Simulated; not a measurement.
# Rb2I2S2Tl, r2SCAN: a self-consistent calculation at fixed positions

Program: an electronic-structure code (development build), plane waves with its own PAW datasets. The cell is a crystal's, with a point defect. It was generated, and needn't be a real material.

## Input

Lengths are in Å, energies in eV and positions fractional. Keys for the starting density, mixing and convergence are left out.

```yaml
crystal:
  lattice:
    - [3.806904, 4.631267, 0.111993]
    - [3.796863, -4.623056, 0.00235]
    - [-0.113602, -0.089076, -7.252647]
  atoms:
    - { symbol: Rb, position: [0.376045, 0.610702, 0.746331] }
    - { symbol: Rb, position: [0.623999, 0.36663, 0.246347] }
    - { symbol: I, position: [0.001211, 0.023852, 0.999535] }
    - { symbol: I, position: [0.994896, 0.018566, 0.519452] }
    - { symbol: S, position: [0.80687, 0.197781, 0.744683] }
    - { symbol: S, position: [0.201893, 0.786613, 0.252127] }
    - { symbol: Tl, position: [0.145841, 0.405744, 0.403535] }
kpoints:
  mp_grid: { grid: [3, 3, 3], shift: [0.0, 0.5, 0.0] }
magnetization:
  spin_polarized: false
scf:
  occupations: { method: fermi_dirac }
  lower_state_search: "off"
hamiltonian:
  pseudopotentials: { kind: paw }
  xc: r2scan
basis:
  ecutwfc: 500
```

## Result

- Free energy: -34881.6087 eV per cell, -4983.0870 eV per atom (its zero depends on the PAW datasets)
- Energy extrapolated to zero smearing: -34881.5569 eV per cell
- Valence electrons: 77
- k-points at the start of the run: 14
- Spin: not polarised

Electrons near each atom are the smooth valence density's integral over a sphere (radii in Å: Rb 1.40, I 1.40, S 1.32, Tl 1.40). The spheres may overlap, only waves up to 11 Å⁻¹ are summed, and the values aren't ionic charges.

| Atom | Electrons |
|---|---|
| Rb 1 | 7.47 |
| Rb 2 | 7.47 |
| I 3 | 15.10 |
| I 4 | 15.28 |
| S 5 | 5.39 |
| S 6 | 5.28 |
| Tl 7 | 11.59 |

Long-wave Fourier components of the smooth valence density, as its integral over the cell times exp(-iG·r), in electrons:

| h k l | d, Å | Re | Im |
|---|---|---|---|
| 0 0 1 | 7.249 | -9.55 | -4.67 |
| 1 0 0 | 5.878 | 28.9 | -8.36 |
| 0 1 0 | 5.869 | 12.6 | -10.4 |
| 1 0 -1 | 4.655 | -0.68 | 7.38 |
| 1 -1 0 | 4.626 | 18.9 | 14.0 |
| 0 1 -1 | 4.580 | 9.69 | -2.11 |
| 0 1 1 | 4.543 | 3.62 | 9.79 |
| 1 0 1 | 4.481 | -8.56 | 4.41 |
| 1 -1 -1 | 3.943 | 10.9 | -10.5 |
| 1 -1 1 | 3.858 | -9.44 | -4.58 |
| 1 1 0 | 3.800 | 33.3 | 0.85 |
| 0 0 2 | 3.624 | 8.70 | 4.34 |
| 1 1 -1 | 3.409 | 4.12 | -8.39 |
| 1 1 1 | 3.324 | 7.56 | 2.52 |

This state isn't known to be the ground state.
